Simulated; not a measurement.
# Fe2O2Cl2, r2SCAN: a self-consistent calculation at fixed positions

Program: an electronic-structure code (development build), plane waves with its own PAW datasets. The cell is strained, with displaced atoms. It was generated, and needn't be a real material.

## Input

Lengths are in Å, energies in eV and positions fractional. Keys for the starting density, mixing and convergence are left out.

```yaml
crystal:
  lattice:
    - [3.705632, -0.023287, 0.047913]
    - [-0.049369, 7.993157, 0.070716]
    - [0.042163, 0.029354, 3.276104]
  atoms:
    - { symbol: Fe, position: [0.010981, 0.048491, 0.50004], spin: 4.0 }
    - { symbol: Fe, position: [0.547215, 0.890433, 0.01232], spin: 4.0 }
    - { symbol: O, position: [0.997317, 0.90462, 0.965961] }
    - { symbol: O, position: [0.516228, 0.061265, 0.520735] }
    - { symbol: Cl, position: [0.027736, 0.29481, 0.006536] }
    - { symbol: Cl, position: [0.475183, 0.682835, 0.495541] }
kpoints:
  mp_grid: { grid: [5, 3, 6], shift: [0.5, 0.5, 0.0] }
magnetization:
  spin_polarized: true
scf:
  occupations: { method: fermi_dirac }
hamiltonian:
  pseudopotentials: { kind: paw }
  xc: r2scan
basis:
  ecutwfc: 500
```

## Result

- Free energy: -12277.0801 eV per cell, -2046.1800 eV per atom (its zero depends on the PAW datasets)
- Energy extrapolated to zero smearing: -12277.0441 eV per cell
- Valence electrons: 58
- k-points at the start of the run: 46
- Spin: collinear
- Total spin moment of the cell: about 9.1 μB

Electrons near each atom are the smooth valence density's integral over a sphere (radii in Å: Fe 1.40, O 0.95, Cl 1.28). The spheres may overlap, only waves up to 11 Å⁻¹ are summed, and the values aren't ionic charges. The spin moments are the program's own, from other spheres that don't overlap.

| Atom | Electrons | Spin moment, μB |
|---|---|---|
| Fe 1 | 16.21 | 3.40 |
| Fe 2 | 16.41 | 3.29 |
| O 3 | 5.92 | 0.35 |
| O 4 | 5.78 | 0.39 |
| Cl 5 | 6.14 | 0.23 |
| Cl 6 | 6.27 | 0.22 |

Long-wave Fourier components of the smooth valence density, as its integral over the cell times exp(-iG·r), in electrons:

| h k l | d, Å | Re | Im |
|---|---|---|---|
| 0 1 0 | 7.992 | 31.5 | 5.73 |
| 0 2 0 | 3.996 | 11.1 | 5.44 |
| 1 0 0 | 3.704 | 0.49 | 1.95 |
| 1 -1 0 | 3.377 | 5.01 | 16.6 |
| 1 1 0 | 3.345 | 0.16 | -10.8 |
| 0 0 1 | 3.275 | -0.10 | 0.42 |
| 0 1 1 | 3.050 | -1.91 | 8.72 |
| 0 1 -1 | 3.011 | -2.29 | 7.23 |
| 1 -2 0 | 2.734 | 8.12 | 6.69 |
| 1 2 0 | 2.700 | 1.47 | -4.50 |
| 0 3 0 | 2.664 | 7.04 | 2.24 |
| 0 2 1 | 2.556 | -7.92 | 26.2 |
| 0 2 -1 | 2.511 | -8.51 | 24.4 |
| 1 0 1 | 2.486 | -6.74 | 4.29 |

This state isn't known to be the ground state.
